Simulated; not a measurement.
# RbCa2V3O10, a composed functional +U: a self-consistent calculation at fixed positions

Program: an electronic-structure code (development build), plane waves with its own PAW datasets. The cell is a known structure type with other elements put in, then strained and with its atoms displaced. It was generated, and needn't be a real material.

## Input

Lengths are in Å, energies in eV and positions fractional. Keys for the starting density, mixing and convergence are left out.

```yaml
crystal:
  lattice:
    - [3.807602, -0.001416, -0.00033]
    - [-0.001416, 3.792833, -0.002001]
    - [-0.001273, -0.007733, 14.713131]
  atoms:
    - { symbol: Rb, position: [0.495919, 0.501538, 0.501863] }
    - { symbol: Ca, position: [0.495933, 0.505116, 0.146668] }
    - { symbol: Ca, position: [0.492229, 0.50196, 0.851972] }
    - { symbol: V, position: [0.999785, 0.005919, 0.996167] }
    - { symbol: V, position: [0.015512, 0.007155, 0.283962] }
    - { symbol: V, position: [0.011701, 0.989808, 0.718749] }
    - { symbol: O, position: [0.017045, 0.508572, 0.001273] }
    - { symbol: O, position: [0.505379, 0.002248, 0.998522] }
    - { symbol: O, position: [0.993216, 0.003981, 0.127788] }
    - { symbol: O, position: [0.997557, 0.001297, 0.87191] }
    - { symbol: O, position: [0.006582, 0.503984, 0.256898] }
    - { symbol: O, position: [0.515006, 0.000815, 0.257723] }
    - { symbol: O, position: [0.000986, 0.503158, 0.7407] }
    - { symbol: O, position: [0.488859, 0.005232, 0.739409] }
    - { symbol: O, position: [0.994899, 0.989908, 0.397541] }
    - { symbol: O, position: [0.986974, 0.989724, 0.606279] }
kpoints:
  mp_grid: { grid: [5, 5, 2], shift: [0.0, 0.5, 0.5] }
magnetization:
  spin_polarized: false
scf:
  occupations: { method: gaussian, width: 0.0242 }
  lower_state_search: "off"
hamiltonian:
  pseudopotentials: { kind: paw }
  xc: { exchange: pbe, correlation: pbe }
  hubbard:
    projectors: all-electron-ortho-atomic
    sites: [{ species: V, l: d, u_eff: 6.51 }]
basis:
  ecutwfc: 420
```

## Result

- Free energy: -21306.9078 eV per cell, -1331.6817 eV per atom (its zero depends on the PAW datasets)
- Energy extrapolated to zero smearing: -21306.9078 eV per cell
- Valence electrons: 128
- k-points at the start of the run: 25
- Spin: not polarised

Electrons near each atom are the smooth valence density's integral over a sphere (radii in Å: Rb 1.40, Ca 1.40, V 1.40, O 0.95). The spheres may overlap, only waves up to 11 Å⁻¹ are summed, and the values aren't ionic charges.

| Atom | Electrons |
|---|---|
| Rb 1 | 7.45 |
| Ca 2 | 8.41 |
| Ca 3 | 8.41 |
| V 4 | 13.56 |
| V 5 | 13.46 |
| V 6 | 13.71 |
| O 7 | 5.72 |
| O 8 | 5.72 |
| O 9 | 5.65 |
| O 10 | 5.70 |
| O 11 | 5.71 |
| O 12 | 5.70 |
| O 13 | 5.73 |
| O 14 | 5.73 |
| O 15 | 5.66 |
| O 16 | 5.68 |

Eigenvalues of the Hubbard occupation matrices (for one spin):

- V 4 3d: 0.24 0.27 0.27 0.36 0.41
- V 5 3d: 0.20 0.28 0.28 0.37 0.41
- V 6 3d: 0.20 0.29 0.29 0.36 0.41

Long-wave Fourier components of the smooth valence density, as its integral over the cell times exp(-iG·r), in electrons:

| h k l | d, Å | Re | Im |
|---|---|---|---|
| 0 0 1 | 14.713 | 19.9 | 0.59 |
| 0 0 2 | 7.357 | -15.9 | 0.23 |
| 0 0 3 | 4.904 | 12.3 | 0.39 |
| 1 0 0 | 3.808 | 29.4 | -1.84 |
| 0 1 0 | 3.793 | 29.4 | 0.91 |
| 1 0 -1 | 3.686 | 1.39 | -0.63 |
| 1 0 1 | 3.686 | 2.43 | -0.24 |
| 0 0 4 | 3.678 | 26.5 | 1.10 |
| 0 1 -1 | 3.674 | 2.57 | -1.00 |
| 0 1 1 | 3.672 | 1.01 | -0.33 |
| 1 0 -2 | 3.382 | -6.98 | 0.65 |
| 1 0 2 | 3.381 | -5.93 | 1.93 |
| 0 1 -2 | 3.373 | -6.81 | -1.11 |
| 0 1 2 | 3.370 | -5.96 | 0.71 |

This state isn't known to be the ground state.
